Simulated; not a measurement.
# BaB2O5Cu, r2SCAN +U: a self-consistent calculation at fixed positions

Program: an electronic-structure code (development build), plane waves with its own PAW datasets. The cell is strained, with displaced atoms. It was generated, and needn't be a real material.

## Input

Lengths are in Å, energies in eV and positions fractional. Keys for the starting density, mixing and convergence are left out.

```yaml
crystal:
  lattice:
    - [3.27476, 4.567076, -0.030962]
    - [3.180739, -4.500549, 0.017687]
    - [0.43088, 0.025315, -3.928969]
  atoms:
    - { symbol: Ba, position: [0.976487, 0.019179, 0.998699] }
    - { symbol: B, position: [0.48457, 0.85777, 0.607594] }
    - { symbol: B, position: [0.117824, 0.505731, 0.422406] }
    - { symbol: O, position: [0.218153, 0.764049, 0.541504] }
    - { symbol: O, position: [0.545619, 0.079947, 0.756494] }
    - { symbol: O, position: [0.940912, 0.480598, 0.255543] }
    - { symbol: O, position: [0.65392, 0.735614, 0.569869] }
    - { symbol: O, position: [0.245603, 0.358791, 0.444033] }
    - { symbol: Cu, position: [0.574436, 0.420566, 0.512484] }
kpoints:
  mp_grid: { grid: [4, 4, 5], shift: [0.0, 0.0, 0.5] }
magnetization:
  spin_polarized: true
scf:
  occupations: { method: fermi_dirac }
hamiltonian:
  pseudopotentials: { kind: paw }
  xc: r2scan
  hubbard:
    projectors: all-electron-ortho-atomic
    sites: [{ species: Cu, l: d, u_eff: 4.69 }]
    double_counting: amf
basis:
  ecutwfc: 500
```

## Result

- Free energy: -15759.3220 eV per cell, -1751.0358 eV per atom (its zero depends on the PAW datasets)
- Energy extrapolated to zero smearing: -15759.3220 eV per cell
- Valence electrons: 65
- k-points at the start of the run: 42
- Spin: collinear
- Total spin moment of the cell: about 1.0 μB

Electrons near each atom are the smooth valence density's integral over a sphere (radii in Å: Ba 1.40, B 1.15, O 0.95, Cu 1.40). The spheres may overlap, only waves up to 11 Å⁻¹ are summed, and the values aren't ionic charges. The spin moments are the program's own, from other spheres that don't overlap.

| Atom | Electrons | Spin moment, μB |
|---|---|---|
| Ba 1 | 7.35 | 0.00 |
| B 2 | 5.35 | 0.00 |
| B 3 | 6.54 | 0.00 |
| O 4 | 5.96 | 0.00 |
| O 5 | 5.92 | 0.02 |
| O 6 | 6.06 | 0.02 |
| O 7 | 6.07 | 0.04 |
| O 8 | 6.09 | 0.04 |
| Cu 9 | 19.56 | 0.76 |

Eigenvalues of the Hubbard occupation matrices (spin up; spin down):

- Cu 9 3d: 0.98 0.99 0.99 0.99 0.99; 0.22 0.98 0.99 0.99 0.99

Long-wave Fourier components of the smooth valence density, as the integral over the cell of the density times exp(-iG·r), in electrons:

| h k l | d, Å | Re | Im |
|---|---|---|---|
| 1 0 0 | 5.285 | -11.1 | 4.19 |
| 0 1 0 | 5.189 | -13.3 | -3.86 |
| 1 -1 0 | 4.533 | 5.34 | -7.34 |
| 0 0 1 | 3.928 | -27.9 | 3.25 |
| 1 0 1 | 3.311 | 15.9 | -12.2 |
| 0 1 1 | 3.266 | 17.8 | 10.4 |
| 1 1 0 | 3.207 | 6.72 | 1.94 |
| 1 0 -1 | 3.015 | 19.9 | 11.9 |
| 0 1 -1 | 3.013 | 22.3 | -9.22 |
| 1 -1 1 | 2.984 | -5.16 | 7.69 |
| 1 -1 -1 | 2.953 | -7.22 | 7.76 |
| 2 -1 0 | 2.754 | -0.89 | 14.9 |
| 1 -2 0 | 2.714 | -1.03 | 13.6 |
| 2 0 0 | 2.643 | 8.60 | -16.1 |

This state isn't known to be the ground state.
